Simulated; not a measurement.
# Zr4Br8, r2SCAN: a self-consistent calculation at fixed positions

Program: an electronic-structure code (development build), plane waves with its own PAW datasets. The cell is disordered. It was generated, and needn't be a real material.

## Input

Lengths are in Å, energies in eV and positions fractional. Keys for the starting density, mixing and convergence are left out.

```yaml
crystal:
  lattice:
    - [5.977588, -0.901979, 1.962429]
    - [0.653646, 7.970289, -1.782368]
    - [-1.677056, 0.490032, 7.240508]
  atoms:
    - { symbol: Zr, position: [0.26077, 0.24235, 0.615585] }
    - { symbol: Zr, position: [0.957628, 0.832674, 0.537202] }
    - { symbol: Zr, position: [0.048029, 0.093743, 0.183113] }
    - { symbol: Zr, position: [0.434546, 0.6271, 0.435864] }
    - { symbol: Br, position: [0.751555, 0.093017, 0.854004] }
    - { symbol: Br, position: [0.873177, 0.450924, 0.340652] }
    - { symbol: Br, position: [0.665915, 0.792512, 0.075779] }
    - { symbol: Br, position: [0.206329, 0.729003, 0.102255] }
    - { symbol: Br, position: [0.327585, 0.933521, 0.824232] }
    - { symbol: Br, position: [0.013362, 0.40471, 0.974521] }
    - { symbol: Br, position: [0.515242, 0.30686, 0.122137] }
    - { symbol: Br, position: [0.741458, 0.387026, 0.692247] }
kpoints:
  mp_grid: { grid: [3, 3, 3], shift: [0.5, 0.0, 0.5] }
magnetization:
  spin_polarized: false
scf:
  occupations: { method: fermi_dirac }
  lower_state_search: "off"
hamiltonian:
  pseudopotentials: { kind: paw }
  xc: r2scan
basis:
  ecutwfc: 500
```

## Result

- Free energy: -39119.8319 eV per cell, -3259.9860 eV per atom (its zero depends on the PAW datasets)
- Energy extrapolated to zero smearing: -39119.6377 eV per cell
- Valence electrons: 104
- k-points at the start of the run: 14
- Spin: not polarised

Electrons near each atom are the smooth valence density's integral over a sphere (radii in Å: Zr 1.40, Br 1.40). The spheres may overlap, only waves up to 11 Å⁻¹ are summed, and the values aren't ionic charges.

| Atom | Electrons |
|---|---|
| Zr 1 | 9.57 |
| Zr 2 | 9.60 |
| Zr 3 | 9.52 |
| Zr 4 | 9.57 |
| Br 5 | 6.10 |
| Br 6 | 6.08 |
| Br 7 | 6.02 |
| Br 8 | 6.05 |
| Br 9 | 6.04 |
| Br 10 | 6.09 |
| Br 11 | 6.04 |
| Br 12 | 6.06 |

Long-wave Fourier components of the smooth valence density, as its integral over the cell times exp(-iG·r), in electrons:

| h k l | d, Å | Re | Im |
|---|---|---|---|
| 0 1 0 | 8.023 | 0.84 | -3.61 |
| 0 0 1 | 7.333 | -1.33 | -3.13 |
| 1 0 0 | 6.291 | 8.84 | -3.87 |
| 0 1 -1 | 5.893 | 1.19 | -11.5 |
| 1 -1 0 | 5.264 | 8.24 | -0.69 |
| 0 1 1 | 5.034 | 14.6 | 0.25 |
| 1 0 1 | 4.920 | -0.72 | 0.25 |
| 1 1 0 | 4.687 | 8.01 | -7.41 |
| 1 0 -1 | 4.642 | 0.94 | 7.10 |
| 1 -1 1 | 4.623 | -9.34 | -0.35 |
| 1 1 -1 | 4.038 | 1.59 | 5.42 |
| 0 2 0 | 4.011 | -9.32 | 5.24 |
| 1 -1 -1 | 3.998 | -18.8 | 11.1 |
| 1 1 1 | 3.866 | -6.40 | -9.95 |

This state isn't known to be the ground state.
